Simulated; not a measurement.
# S8Sc4Mn2, PBEsol: a self-consistent calculation at fixed positions

Program: an electronic-structure code (development build), plane waves with its own PAW datasets. The cell is strained, with displaced atoms. It was generated, and needn't be a real material.

## Input

Lengths are in Å, energies in eV and positions fractional. Keys for the starting density, mixing and convergence are left out.

```yaml
crystal:
  lattice:
    - [0.003987, 5.145266, 5.171247]
    - [5.197293, -0.020124, 5.195358]
    - [5.179286, 5.15137, -0.002117]
  atoms:
    - { symbol: S, position: [0.257355, 0.23506, 0.276701] }
    - { symbol: S, position: [0.264337, 0.749021, 0.761824] }
    - { symbol: S, position: [0.243258, 0.255966, 0.712208] }
    - { symbol: S, position: [0.737943, 0.275017, 0.750825] }
    - { symbol: S, position: [0.750004, 0.246136, 0.238814] }
    - { symbol: S, position: [0.743821, 0.74417, 0.745842] }
    - { symbol: S, position: [0.249382, 0.713987, 0.279452] }
    - { symbol: S, position: [0.736923, 0.733997, 0.263968] }
    - { symbol: Sc, position: [0.485663, 0.531342, 0.49583] }
    - { symbol: Sc, position: [0.995022, 0.482009, 0.518838] }
    - { symbol: Sc, position: [0.485189, 0.481804, 0.013834] }
    - { symbol: Sc, position: [0.482899, 0.993554, 0.516654] }
    - { symbol: Mn, position: [0.131324, 0.124635, 0.12447] }
    - { symbol: Mn, position: [0.868052, 0.86988, 0.898166] }
kpoints:
  mp_grid: { grid: [3, 3, 3], shift: [0.5, 0.0, 0.0] }
magnetization:
  spin_polarized: false
scf:
  occupations: { method: gaussian, width: 0.1017 }
  lower_state_search: "off"
hamiltonian:
  pseudopotentials: { kind: paw }
  xc: pbesol
basis:
  ecutwfc: 420
```

## Result

- Free energy: -23277.5254 eV per cell, -1662.6804 eV per atom (its zero depends on the PAW datasets)
- Energy extrapolated to zero smearing: -23277.4664 eV per cell
- Valence electrons: 122
- k-points at the start of the run: 14
- Spin: not polarised

Electrons near each atom are the smooth valence density's integral over a sphere (radii in Å: S 1.32, Sc 1.40, Mn 1.40). The spheres may overlap, only waves up to 11 Å⁻¹ are summed, and the values aren't ionic charges.

| Atom | Electrons |
|---|---|
| S 1 | 5.51 |
| S 2 | 5.50 |
| S 3 | 5.51 |
| S 4 | 5.46 |
| S 5 | 5.36 |
| S 6 | 5.37 |
| S 7 | 5.45 |
| S 8 | 5.52 |
| Sc 9 | 9.79 |
| Sc 10 | 9.91 |
| Sc 11 | 9.77 |
| Sc 12 | 9.86 |
| Mn 13 | 14.32 |
| Mn 14 | 14.43 |

Long-wave Fourier components of the smooth valence density, as its integral over the cell times exp(-iG·r), in electrons:

| h k l | d, Å | Re | Im |
|---|---|---|---|
| 0 1 0 | 6.001 | -1.66 | 0.34 |
| 0 0 1 | 5.973 | -0.80 | -0.40 |
| 1 1 1 | 5.970 | 3.48 | 3.45 |
| 1 0 0 | 5.964 | -1.52 | -2.29 |
| 0 1 1 | 5.186 | 1.31 | -0.95 |
| 1 1 0 | 5.184 | -1.58 | -2.77 |
| 1 0 1 | 5.158 | 0.74 | 3.72 |
| 1 2 1 | 3.674 | -23.0 | -4.18 |
| 0 1 -1 | 3.666 | 22.9 | 0.06 |
| 1 -1 0 | 3.662 | 22.8 | 1.84 |
| 1 0 -1 | 3.659 | 22.7 | 3.14 |
| 1 1 2 | 3.652 | -22.9 | 5.98 |
| 2 1 1 | 3.647 | -22.6 | -3.46 |
| 1 2 0 | 3.134 | -29.3 | -0.29 |

This state isn't known to be the ground state.
